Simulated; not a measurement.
# N8Be4Sb4, a composed functional: a self-consistent calculation at fixed positions

Program: an electronic-structure code (development build), plane waves with its own PAW datasets. The cell is a known structure type with other elements put in, at an estimated volume. It was generated, and needn't be a real material.

## Input

Lengths are in Å, energies in eV and positions fractional. Keys for the starting density, mixing and convergence are left out.

```yaml
crystal:
  lattice:
    - [5.473294, 0.0, 0.0]
    - [0.0, 6.320077, 0.0]
    - [0.0, 0.0, 5.14008]
  atoms:
    - { symbol: "N", position: [0.083, 0.125, 0.376] }
    - { symbol: "N", position: [0.917, 0.875, 0.876] }
    - { symbol: "N", position: [0.417, 0.625, 0.876] }
    - { symbol: "N", position: [0.583, 0.375, 0.376] }
    - { symbol: Be, position: [0.083, 0.625, 0.0] }
    - { symbol: Be, position: [0.917, 0.375, 0.5] }
    - { symbol: Be, position: [0.417, 0.125, 0.5] }
    - { symbol: Be, position: [0.583, 0.875, 0.0] }
    - { symbol: "N", position: [0.083, 0.625, 0.376] }
    - { symbol: "N", position: [0.917, 0.375, 0.876] }
    - { symbol: "N", position: [0.417, 0.125, 0.876] }
    - { symbol: "N", position: [0.583, 0.875, 0.376] }
    - { symbol: Sb, position: [0.083, 0.125, 0.0] }
    - { symbol: Sb, position: [0.917, 0.875, 0.5] }
    - { symbol: Sb, position: [0.417, 0.625, 0.5] }
    - { symbol: Sb, position: [0.583, 0.375, 0.0] }
kpoints:
  mp_grid: { grid: [4, 3, 4], shift: [0.0, 0.0, 0.0] }
magnetization:
  spin_polarized: false
scf:
  occupations: { method: tetrahedron }
  lower_state_search: "off"
hamiltonian:
  pseudopotentials: { kind: paw }
  xc: { exchange: pbe, correlation: pbe }
basis:
  ecutwfc: 420
```

## Result

- Free energy: -29371.7971 eV per cell, -1835.7373 eV per atom (its zero depends on the PAW datasets)
- Valence electrons: 108
- k-points at the start of the run: 18
- Spin: not polarised

Electrons near each atom are the smooth valence density's integral over a sphere (radii in Å: N 1.02, Be 1.31, Sb 1.40). The spheres may overlap, only waves up to 11 Å⁻¹ are summed, and the values aren't ionic charges.

| Atom | Electrons |
|---|---|
| N 1 | 5.14 |
| N 2 | 5.14 |
| N 3 | 5.14 |
| N 4 | 5.14 |
| Be 5 | 2.25 |
| Be 6 | 2.25 |
| Be 7 | 2.25 |
| Be 8 | 2.25 |
| N 9 | 5.13 |
| N 10 | 5.13 |
| N 11 | 5.13 |
| N 12 | 5.13 |
| Sb 13 | 14.18 |
| Sb 14 | 14.18 |
| Sb 15 | 14.18 |
| Sb 16 | 14.18 |

Long-wave Fourier components of the smooth valence density, as its integral over the cell times exp(-iG·r), in electrons:

| h k l | d, Å | Re | Im |
|---|---|---|---|
| 1 1 0 | 4.137 | 24.3 | 0.00 |
| 1 -1 0 | 4.137 | 24.3 | 0.00 |
| 0 1 1 | 3.988 | -0.03 | -27.6 |
| 0 1 -1 | 3.988 | 0.03 | -27.6 |
| 1 1 1 | 3.223 | 0.05 | -12.2 |
| 1 1 -1 | 3.223 | -0.05 | -12.2 |
| 1 -1 1 | 3.223 | 0.05 | -12.2 |
| 1 -1 -1 | 3.223 | -0.05 | -12.2 |
| 1 2 0 | 2.737 | -29.9 | 0.00 |
| 1 -2 0 | 2.737 | 29.9 | 0.00 |
| 2 0 0 | 2.737 | 30.3 | 0.00 |
| 0 0 2 | 2.570 | 32.4 | 24.3 |
| 2 1 0 | 2.511 | -17.7 | 0.00 |
| 2 -1 0 | 2.511 | 17.7 | 0.00 |

This state isn't known to be the ground state.
